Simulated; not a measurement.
# Au10Eu2, r2SCAN: a self-consistent calculation at fixed positions

Program: an electronic-structure code (development build), plane waves with its own PAW datasets. The cell matches entry 1510555 of the Crystallography Open Database, at 0.969 times its volume per atom.

## Input

Lengths are in Å, energies in eV and positions fractional. Keys for the starting density, mixing and convergence are left out.

```yaml
crystal:
  lattice:
    - [5.5168825, 0.0, 4.52649523]
    - [-2.75844125, 4.77776271, 0.0]
    - [5.5168825, 0.0, -4.52649523]
  atoms:
    - { symbol: Au, position: [0.16665, 0.6667, 0.16665] }
    - { symbol: Au, position: [0.66665, 0.6667, 0.66665] }
    - { symbol: Au, position: [0.3333, 0.3333, 0.3333] }
    - { symbol: Au, position: [0.8333, 0.3333, 0.8333] }
    - { symbol: Eu, position: [0.0, 0.0, 0.0] }
    - { symbol: Eu, position: [0.5, 0.0, 0.5] }
    - { symbol: Au, position: [0.0, 0.0, 0.5] }
    - { symbol: Au, position: [0.5, 0.0, 0.0] }
    - { symbol: Au, position: [0.0, 0.5, 0.5] }
    - { symbol: Au, position: [0.5, 0.5, 0.0] }
    - { symbol: Au, position: [0.25, 0.5, 0.75] }
    - { symbol: Au, position: [0.75, 0.5, 0.25] }
kpoints:
  mp_grid: { grid: [3, 4, 3], shift: [0.5, 0.5, 0.5] }
magnetization:
  spin_polarized: true
scf:
  occupations: { method: fermi_dirac }
hamiltonian:
  pseudopotentials: { kind: paw }
  xc: r2scan
basis:
  ecutwfc: 500
```

## Result

- Free energy: -149201.0386 eV per cell, -12433.4199 eV per atom (its zero depends on the PAW datasets)
- Energy extrapolated to zero smearing: -149200.9266 eV per cell
- Valence electrons: 224
- k-points at the start of the run: 12
- Spin: collinear

Electrons near each atom are the smooth valence density's integral over a sphere (radii in Å: Au 1.40, Eu 1.40). The spheres may overlap, only waves up to 11 Å⁻¹ are summed, and the values aren't ionic charges. The spin moments are the program's own, from other spheres that don't overlap.

| Atom | Electrons | Spin moment, μB |
|---|---|---|
| Au 1 | 18.00 | 0.00 |
| Au 2 | 18.00 | 0.00 |
| Au 3 | 18.00 | 0.00 |
| Au 4 | 18.00 | 0.00 |
| Eu 5 | 14.77 | 6.82 |
| Eu 6 | 14.77 | 6.82 |
| Au 7 | 18.01 | 0.01 |
| Au 8 | 18.01 | 0.01 |
| Au 9 | 18.01 | 0.01 |
| Au 10 | 18.01 | 0.01 |
| Au 11 | 18.01 | 0.01 |
| Au 12 | 18.01 | 0.01 |

Long-wave Fourier components of the smooth valence density, as its integral over the cell times exp(-iG·r), in electrons:

| h k l | d, Å | Re | Im |
|---|---|---|---|
| 0 1 0 | 4.778 | -36.0 | 0.00 |
| 1 0 1 | 4.778 | -36.1 | -0.01 |
| 1 -1 1 | 4.778 | -36.1 | -0.01 |
| 1 0 -1 | 4.527 | -4.77 | 0.00 |
| 1 1 -1 | 3.286 | 20.9 | 0.00 |
| 1 -1 -1 | 3.286 | 20.9 | 0.00 |
| 0 0 2 | 3.286 | 20.9 | -0.01 |
| 0 1 -2 | 3.286 | 20.9 | 0.01 |
| 2 0 0 | 3.286 | 20.9 | -0.01 |
| 2 -1 0 | 3.286 | 20.9 | -0.01 |
| 1 1 1 | 2.758 | 39.4 | 0.01 |
| 1 -2 1 | 2.758 | 39.4 | 0.01 |
| 2 -1 2 | 2.758 | 39.4 | 0.03 |
| 0 2 0 | 2.389 | 52.0 | 0.00 |

This state isn't known to be the ground state.
